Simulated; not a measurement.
# Nd2AsSbCu2, PBE: a self-consistent calculation at fixed positions

Program: an electronic-structure code (development build), plane waves with its own PAW datasets. The cell is a crystal's, with a point defect. It was generated, and needn't be a real material.

## Input

Lengths are in Å, energies in eV and positions fractional. Keys for the starting density, mixing and convergence are left out.

```yaml
crystal:
  lattice:
    - [4.288583, 0.011729, 0.097219]
    - [-2.134134, 3.751193, -0.060684]
    - [0.177925, -0.025516, 7.909513]
  atoms:
    - { symbol: Nd, position: [0.989025, 0.996131, 0.998486] }
    - { symbol: Nd, position: [0.976312, 0.972828, 0.500414] }
    - { symbol: As, position: [0.332029, 0.665587, 0.758117] }
    - { symbol: Sb, position: [0.652718, 0.315727, 0.247122] }
    - { symbol: Cu, position: [0.350397, 0.662276, 0.245124] }
    - { symbol: Cu, position: [0.651683, 0.336296, 0.74622] }
kpoints:
  mp_grid: { grid: [5, 5, 3], shift: [0.5, 0.0, 0.0] }
magnetization:
  spin_polarized: false
scf:
  occupations: { method: fermi_dirac, width: 0.1207 }
  lower_state_search: "off"
hamiltonian:
  pseudopotentials: { kind: paw }
  xc: pbe
basis:
  ecutwfc: 420
```

## Result

- Free energy: -39254.3329 eV per cell, -6542.3888 eV per atom (its zero depends on the PAW datasets)
- Energy extrapolated to zero smearing: -39253.4986 eV per cell
- Valence electrons: 96
- k-points at the start of the run: 38
- Spin: not polarised

Electrons near each atom are the smooth valence density's integral over a sphere (radii in Å: Nd 1.40, As 1.40, Sb 1.40, Cu 1.40). The spheres may overlap, only waves up to 11 Å⁻¹ are summed, and the values aren't ionic charges.

| Atom | Electrons |
|---|---|
| Nd 1 | 11.60 |
| Nd 2 | 11.57 |
| As 3 | 14.21 |
| Sb 4 | 13.46 |
| Cu 5 | 18.82 |
| Cu 6 | 18.61 |

Long-wave Fourier components of the smooth valence density, as its integral over the cell times exp(-iG·r), in electrons:

| h k l | d, Å | Re | Im |
|---|---|---|---|
| 0 0 1 | 7.903 | 1.09 | 0.45 |
| 0 0 2 | 3.952 | -37.2 | -0.84 |
| 0 1 0 | 3.757 | -10.0 | 1.84 |
| 1 0 0 | 3.732 | -13.8 | 0.54 |
| 1 -1 0 | 3.713 | -7.00 | 1.30 |
| 1 0 1 | 3.422 | -7.74 | -1.10 |
| 1 -1 1 | 3.417 | 10.1 | 1.03 |
| 0 1 -1 | 3.402 | -8.12 | 1.30 |
| 0 1 1 | 3.384 | 7.53 | -1.44 |
| 1 0 -1 | 3.328 | 7.07 | -2.09 |
| 1 -1 -1 | 3.307 | -10.9 | 2.18 |
| 1 -1 2 | 2.765 | 30.7 | -0.75 |
| 1 0 2 | 2.763 | 38.3 | 3.27 |
| 0 1 -2 | 2.732 | 34.8 | 0.10 |

This state isn't known to be the ground state.
